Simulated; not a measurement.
# GdPd2Sn, r2SCAN: a self-consistent calculation at fixed positions

Program: an electronic-structure code (development build), plane waves with its own PAW datasets. The cell is a known structure type with other elements put in, at an estimated volume. It was generated, and needn't be a real material.

## Input

Lengths are in Å, energies in eV and positions fractional. Keys for the starting density, mixing and convergence are left out.

```yaml
crystal:
  lattice:
    - [0.0, 3.374272, 3.374272]
    - [3.374272, 0.0, 3.374272]
    - [3.374272, 3.374272, 0.0]
  atoms:
    - { symbol: Gd, position: [0.0, 0.0, 0.0] }
    - { symbol: Pd, position: [0.25, 0.25, 0.25] }
    - { symbol: Pd, position: [0.75, 0.75, 0.75] }
    - { symbol: Sn, position: [0.5, 0.5, 0.5] }
kpoints:
  mp_grid: { grid: [5, 5, 5], shift: [0.0, 0.0, 0.0] }
magnetization:
  spin_polarized: false
scf:
  occupations: { method: tetrahedron }
hamiltonian:
  pseudopotentials: { kind: paw }
  xc: r2scan
basis:
  ecutwfc: 500
```

## Result

- Free energy: -29351.5264 eV per cell, -7337.8816 eV per atom (its zero depends on the PAW datasets)
- Valence electrons: 68
- k-points at the start of the run: 63 (the crystal's symmetry wasn't imposed)
- Spin: not polarised

Electrons near each atom are the smooth valence density's integral over a sphere (radii in Å: Gd 1.40, Pd 1.40, Sn 1.40). The spheres may overlap, only waves up to 11 Å⁻¹ are summed, and the values aren't ionic charges.

| Atom | Electrons |
|---|---|
| Gd 1 | 15.96 |
| Pd 2 | 17.37 |
| Pd 3 | 17.37 |
| Sn 4 | 12.32 |

Long-wave Fourier components of the smooth valence density, as the integral over the cell of the density times exp(-iG·r), in electrons:

| h k l | d, Å | Re | Im |
|---|---|---|---|
| 0 0 1 | 3.896 | 2.82 | 0.00 |
| 0 1 0 | 3.896 | 2.82 | 0.00 |
| 1 0 0 | 3.896 | 2.82 | 0.00 |
| 1 1 1 | 3.896 | 2.82 | 0.00 |
| 0 1 1 | 3.374 | -4.95 | 0.00 |
| 1 0 1 | 3.374 | -4.95 | 0.00 |
| 1 1 0 | 3.374 | -4.95 | 0.00 |
| 0 1 -1 | 2.386 | 33.6 | 0.00 |
| 1 0 -1 | 2.386 | 33.6 | 0.00 |
| 1 1 2 | 2.386 | 33.6 | 0.00 |
| 1 2 1 | 2.386 | 33.6 | 0.00 |
| 1 -1 0 | 2.386 | 33.6 | 0.00 |
| 2 1 1 | 2.386 | 33.6 | 0.00 |
| 0 1 2 | 2.035 | 1.47 | 0.00 |

This state isn't known to be the ground state. Spin polarisation was switched off, and a magnetic state may lie much lower.
